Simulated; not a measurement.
# Sr4Zn4As6, a composed functional: a self-consistent calculation at fixed positions

Program: an electronic-structure code (development build), plane waves with its own PAW datasets. The cell is a crystal's, with a point defect. It was generated, and needn't be a real material.

## Input

Lengths are in Å, energies in eV and positions fractional. Keys for the starting density, mixing and convergence are left out.

```yaml
crystal:
  lattice:
    - [-0.033528, 4.315913, 0.032237]
    - [8.112321, -2.221525, -0.087725]
    - [-0.963649, 2.093386, -9.522803]
  atoms:
    - { symbol: Sr, position: [0.286087, 0.892115, 0.308607] }
    - { symbol: Sr, position: [0.763146, 0.136578, 0.675322] }
    - { symbol: Sr, position: [0.389959, 0.755895, 0.967196] }
    - { symbol: Zn, position: [0.549023, 0.266743, 0.052783] }
    - { symbol: Zn, position: [0.986325, 0.758385, 0.677327] }
    - { symbol: Zn, position: [0.975145, 0.275086, 0.286907] }
    - { symbol: Zn, position: [0.471716, 0.498216, 0.632487] }
    - { symbol: Sr, position: [0.559301, 0.512937, 0.363373] }
    - { symbol: As, position: [0.056463, 0.026721, 0.86681] }
    - { symbol: As, position: [0.874412, 0.977228, 0.144764] }
    - { symbol: As, position: [0.130894, 0.49456, 0.174251] }
    - { symbol: As, position: [0.854015, 0.512677, 0.796786] }
    - { symbol: As, position: [0.346886, 0.230276, 0.467715] }
    - { symbol: As, position: [0.607153, 0.751314, 0.54339] }
kpoints:
  mp_grid: { grid: [5, 3, 2], shift: [0.0, 0.5, 0.0] }
magnetization:
  spin_polarized: false
scf:
  occupations: { method: methfessel_paxton, width: 0.1855 }
  lower_state_search: "off"
hamiltonian:
  pseudopotentials: { kind: paw }
  xc:
    exchange: { pbe: { weight: 1.0, kappa: 0.921, mu: 0.1951 } }
    correlation: pbesol
basis:
  ecutwfc: 420
```

## Result

- Free energy: -56524.1202 eV per cell, -4037.4372 eV per atom (its zero depends on the PAW datasets)
- Energy extrapolated to zero smearing: -56524.1210 eV per cell
- Valence electrons: 178
- k-points at the start of the run: 16
- Spin: not polarised

Electrons near each atom are the smooth valence density's integral over a sphere (radii in Å: Sr 1.40, Zn 1.40, As 1.40). The spheres may overlap, only waves up to 11 Å⁻¹ are summed, and the values aren't ionic charges.

| Atom | Electrons |
|---|---|
| Sr 1 | 8.18 |
| Sr 2 | 8.11 |
| Sr 3 | 8.07 |
| Zn 4 | 10.76 |
| Zn 5 | 11.44 |
| Zn 6 | 11.48 |
| Zn 7 | 11.52 |
| Sr 8 | 8.55 |
| As 9 | 13.98 |
| As 10 | 14.14 |
| As 11 | 14.31 |
| As 12 | 14.11 |
| As 13 | 14.24 |
| As 14 | 14.47 |

Long-wave Fourier components of the smooth valence density, as its integral over the cell times exp(-iG·r), in electrons:

| h k l | d, Å | Re | Im |
|---|---|---|---|
| 0 0 1 | 9.546 | -7.73 | -0.17 |
| 0 1 0 | 8.062 | -8.10 | -2.59 |
| 0 1 -1 | 6.453 | 32.0 | -1.80 |
| 0 1 1 | 5.903 | -6.73 | -6.68 |
| 0 0 2 | 4.773 | -12.1 | -15.6 |
| 0 1 -2 | 4.280 | 0.29 | -7.63 |
| 1 -1 1 | 4.097 | 4.02 | 9.32 |
| 1 0 0 | 4.088 | 7.61 | 4.77 |
| 1 -1 0 | 4.081 | 21.8 | 0.55 |
| 0 2 0 | 4.031 | 4.84 | 1.39 |
| 1 0 1 | 4.025 | 8.04 | 1.64 |
| 0 1 2 | 3.954 | 20.5 | 5.96 |
| 0 2 -1 | 3.840 | 6.97 | 2.40 |
| 0 2 1 | 3.599 | 44.7 | 5.95 |

This state isn't known to be the ground state.
